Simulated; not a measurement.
# Pd2Dy2, PBE +U: a self-consistent calculation at fixed positions

Program: an electronic-structure code (development build), plane waves with its own PAW datasets. The cell is strained, with displaced atoms. It was generated, and needn't be a real material.

## Input

Lengths are in Å, energies in eV and positions fractional. Keys for the starting density, mixing and convergence are left out.

```yaml
crystal:
  lattice:
    - [3.546453, 0.033671, -3.566319]
    - [-0.008884, 3.670859, -0.042555]
    - [3.397075, -0.051439, 3.416941]
  atoms:
    - { symbol: Pd, position: [0.995135, 0.510687, 0.509892], spin: 1.0 }
    - { symbol: Pd, position: [0.49315, 0.499496, 0.005474], spin: -1.0 }
    - { symbol: Dy, position: [0.987665, 0.991495, 0.991259], spin: 5.0 }
    - { symbol: Dy, position: [0.506029, 0.994348, 0.510014], spin: -5.0 }
kpoints:
  mp_grid: { grid: [4, 5, 4], shift: [0.0, 0.0, 0.0] }
magnetization:
  spin_polarized: true
scf:
  occupations: { method: gaussian, width: 0.0267 }
hamiltonian:
  pseudopotentials: { kind: paw }
  xc: pbe
  hubbard:
    projectors: all-electron-ortho-atomic
    sites: [{ species: Dy, l: f, u_eff: 6.87 }]
basis:
  ecutwfc: 420
```

## Result

- Free energy: -35158.4164 eV per cell, -8789.6041 eV per atom (its zero depends on the PAW datasets)
- Energy extrapolated to zero smearing: -35158.4163 eV per cell
- Valence electrons: 76
- k-points at the start of the run: 42
- Spin: collinear
- Total spin moment of the cell: about 0.0 μB

Electrons near each atom are the smooth valence density's integral over a sphere (radii in Å: Pd 1.40, Dy 1.40). The spheres may overlap, only waves up to 11 Å⁻¹ are summed, and the values aren't ionic charges. The spin moments are the program's own, from other spheres that don't overlap.

| Atom | Electrons | Spin moment, μB |
|---|---|---|
| Pd 1 | 17.27 | 0.00 |
| Pd 2 | 17.27 | 0.00 |
| Dy 3 | 17.70 | 5.05 |
| Dy 4 | 17.70 | -5.06 |

Long-wave Fourier components of the smooth valence density, as the integral over the cell of the density times exp(-iG·r), in electrons:

| h k l | d, Å | Re | Im |
|---|---|---|---|
| 1 0 0 | 5.029 | -0.03 | 1.70 |
| 0 0 1 | 4.817 | 0.03 | 2.33 |
| 0 1 0 | 3.670 | 1.56 | 2.13 |
| 1 0 -1 | 3.489 | 1.59 | -1.57 |
| 1 0 1 | 3.469 | 1.30 | 0.73 |
| 1 1 0 | 2.983 | -0.11 | 2.61 |
| 0 1 -1 | 2.949 | 0.07 | -1.71 |
| 1 -1 0 | 2.946 | 0.08 | 0.52 |
| 0 1 1 | 2.891 | -0.16 | 0.52 |
| 1 1 -1 | 2.559 | 42.0 | 2.56 |
| 1 -1 1 | 2.528 | 41.4 | -0.21 |
| 2 0 0 | 2.515 | 41.2 | 2.31 |
| 1 1 1 | 2.514 | 41.1 | 0.43 |
| 1 -1 -1 | 2.499 | 40.9 | 1.85 |

This state isn't known to be the ground state. An open f shell has many self-consistent states, and a run often ends in a higher one.
